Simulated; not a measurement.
# Ho4In2Ge4, PBE: a self-consistent calculation at fixed positions

Program: an electronic-structure code (development build), plane waves with its own PAW datasets. The cell matches entry 4000653 of the Crystallography Open Database, at 0.975 times its volume per atom.

## Input

Lengths are in Å, energies in eV and positions fractional. Keys for the starting density, mixing and convergence are left out.

```yaml
crystal:
  lattice:
    - [7.18524464, 0.0, 0.0]
    - [0.0, 7.18524464, 0.0]
    - [0.0, 0.0, 4.11943977]
  atoms:
    - { symbol: Ho, position: [0.17773, 0.67773, 0.5], spin: 4.0 }
    - { symbol: Ho, position: [0.32227, 0.17773, 0.5], spin: -4.0 }
    - { symbol: Ho, position: [0.82227, 0.32227, 0.5], spin: 4.0 }
    - { symbol: Ho, position: [0.67773, 0.82227, 0.5], spin: -4.0 }
    - { symbol: In, position: [0.0, 0.0, 0.0] }
    - { symbol: In, position: [0.5, 0.5, 0.0] }
    - { symbol: Ge, position: [0.37749, 0.87749, 0.0] }
    - { symbol: Ge, position: [0.12251, 0.37749, 0.0] }
    - { symbol: Ge, position: [0.62251, 0.12251, 0.0] }
    - { symbol: Ge, position: [0.87749, 0.62251, 0.0] }
kpoints:
  mp_grid: { grid: [3, 3, 5], shift: [0.5, 0.5, 0.0] }
magnetization:
  spin_polarized: true
scf:
  occupations: { method: fermi_dirac }
hamiltonian:
  pseudopotentials: { kind: paw }
  xc: pbe
basis:
  ecutwfc: 420
```

## Result

- Free energy: -73659.3692 eV per cell, -7365.9369 eV per atom (its zero depends on the PAW datasets)
- Energy extrapolated to zero smearing: -73659.1855 eV per cell
- Valence electrons: 166
- k-points at the start of the run: 23 (the crystal's symmetry wasn't imposed)
- Spin: collinear
- Total spin moment of the cell: about 0.0 μB

Electrons near each atom are the smooth valence density's integral over a sphere (radii in Å: Ho 1.40, In 1.40, Ge 1.40). The spheres may overlap, only waves up to 11 Å⁻¹ are summed, and the values aren't ionic charges. The spin moments are the program's own, from other spheres that don't overlap.

| Atom | Electrons | Spin moment, μB |
|---|---|---|
| Ho 1 | 18.98 | 3.59 |
| Ho 2 | 18.98 | -3.59 |
| Ho 3 | 18.98 | 3.59 |
| Ho 4 | 18.98 | -3.59 |
| In 5 | 11.48 | 0.00 |
| In 6 | 11.48 | 0.00 |
| Ge 7 | 13.18 | 0.00 |
| Ge 8 | 13.18 | 0.00 |
| Ge 9 | 13.18 | 0.00 |
| Ge 10 | 13.18 | 0.00 |

Long-wave Fourier components of the smooth valence density, as its integral over the cell times exp(-iG·r), in electrons:

| h k l | d, Å | Re | Im |
|---|---|---|---|
| 1 1 0 | 5.081 | -17.5 | 0.00 |
| 1 -1 0 | 5.081 | -17.5 | 0.00 |
| 0 0 1 | 4.119 | -0.67 | 0.00 |
| 0 2 0 | 3.593 | -18.4 | 0.00 |
| 2 0 0 | 3.593 | -18.4 | 0.00 |
| 1 2 0 | 3.213 | -11.8 | 0.00 |
| 1 -2 0 | 3.213 | 11.8 | 0.00 |
| 2 1 0 | 3.213 | 11.8 | 0.00 |
| 2 -1 0 | 3.213 | -11.8 | 0.00 |
| 1 1 1 | 3.200 | 6.10 | 0.00 |
| 1 1 -1 | 3.200 | 6.10 | 0.00 |
| 1 -1 1 | 3.200 | 6.10 | 0.00 |
| 1 -1 -1 | 3.200 | 6.10 | 0.00 |
| 0 2 1 | 2.708 | 45.6 | 0.00 |

This state isn't known to be the ground state. An open f shell has many self-consistent states, and a run often ends in a higher one.
